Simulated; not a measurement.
# Al10Au4, r2SCAN: a self-consistent calculation at fixed positions

Program: an electronic-structure code (development build), plane waves with its own PAW datasets. The cell is a crystal's, with a point defect. It was generated, and needn't be a real material.

## Input

Lengths are in Å, energies in eV and positions fractional. Keys for the starting density, mixing and convergence are left out.

```yaml
crystal:
  lattice:
    - [5.205045, -0.024501, 0.016883]
    - [-2.401151, 8.788188, -0.003088]
    - [-0.920344, -0.185382, 5.066099]
  atoms:
    - { symbol: Al, position: [0.715631, 0.392385, 0.14274] }
    - { symbol: Al, position: [0.273947, 0.665036, 0.81937] }
    - { symbol: Al, position: [0.977482, 0.984522, 0.014754] }
    - { symbol: Al, position: [0.874212, 0.138399, 0.507494] }
    - { symbol: Al, position: [0.116382, 0.899896, 0.495861] }
    - { symbol: Au, position: [0.824946, 0.399141, 0.675363] }
    - { symbol: Au, position: [0.119112, 0.587822, 0.349595] }
    - { symbol: Al, position: [0.213086, 0.32371, 0.030121] }
    - { symbol: Al, position: [0.779081, 0.657615, 0.965477] }
    - { symbol: Al, position: [0.496861, 0.864916, 0.151344] }
    - { symbol: Au, position: [0.383218, 0.121459, 0.377738] }
    - { symbol: Au, position: [0.640524, 0.851281, 0.649237] }
    - { symbol: Al, position: [0.317342, 0.375288, 0.569522] }
    - { symbol: Al, position: [0.696134, 0.611957, 0.385407] }
kpoints:
  mp_grid: { grid: [4, 2, 4], shift: [0.0, 0.0, 0.0] }
magnetization:
  spin_polarized: false
scf:
  occupations: { method: gaussian, width: 0.0208 }
  lower_state_search: "off"
hamiltonian:
  pseudopotentials: { kind: paw }
  xc: r2scan
basis:
  ecutwfc: 500
```

## Result

- Free energy: -58055.5843 eV per cell, -4146.8274 eV per atom (its zero depends on the PAW datasets)
- Energy extrapolated to zero smearing: -58055.5837 eV per cell
- Valence electrons: 106
- k-points at the start of the run: 20
- Spin: not polarised

Electrons near each atom are the smooth valence density's integral over a sphere (radii in Å: Al 1.40, Au 1.40). The spheres may overlap, only waves up to 11 Å⁻¹ are summed, and the values aren't ionic charges.

| Atom | Electrons |
|---|---|
| Al 1 | 2.49 |
| Al 2 | 2.42 |
| Al 3 | 2.26 |
| Al 4 | 2.15 |
| Al 5 | 2.38 |
| Au 6 | 18.20 |
| Au 7 | 18.33 |
| Al 8 | 2.16 |
| Al 9 | 2.48 |
| Al 10 | 2.18 |
| Au 11 | 18.18 |
| Au 12 | 18.28 |
| Al 13 | 2.35 |
| Al 14 | 2.69 |

Long-wave Fourier components of the smooth valence density, as its integral over the cell times exp(-iG·r), in electrons:

| h k l | d, Å | Re | Im |
|---|---|---|---|
| 0 1 0 | 8.771 | -7.68 | 2.75 |
| 0 0 1 | 5.069 | -35.5 | 1.38 |
| 1 0 0 | 4.934 | -1.91 | 5.27 |
| 1 -1 0 | 4.904 | -22.5 | -3.96 |
| 0 1 -1 | 4.461 | 1.95 | 2.02 |
| 0 2 0 | 4.385 | 7.34 | 1.79 |
| 0 1 1 | 4.320 | -3.68 | -0.33 |
| 1 0 -1 | 3.901 | 35.4 | 2.57 |
| 1 1 0 | 3.876 | -28.0 | -1.85 |
| 1 -1 -1 | 3.838 | 26.1 | 0.21 |
| 1 -2 0 | 3.832 | 46.4 | -1.03 |
| 0 2 -1 | 3.379 | 34.1 | 9.09 |
| 1 1 -1 | 3.342 | -3.69 | -5.55 |
| 1 -1 1 | 3.277 | -1.16 | 5.96 |

This state isn't known to be the ground state.
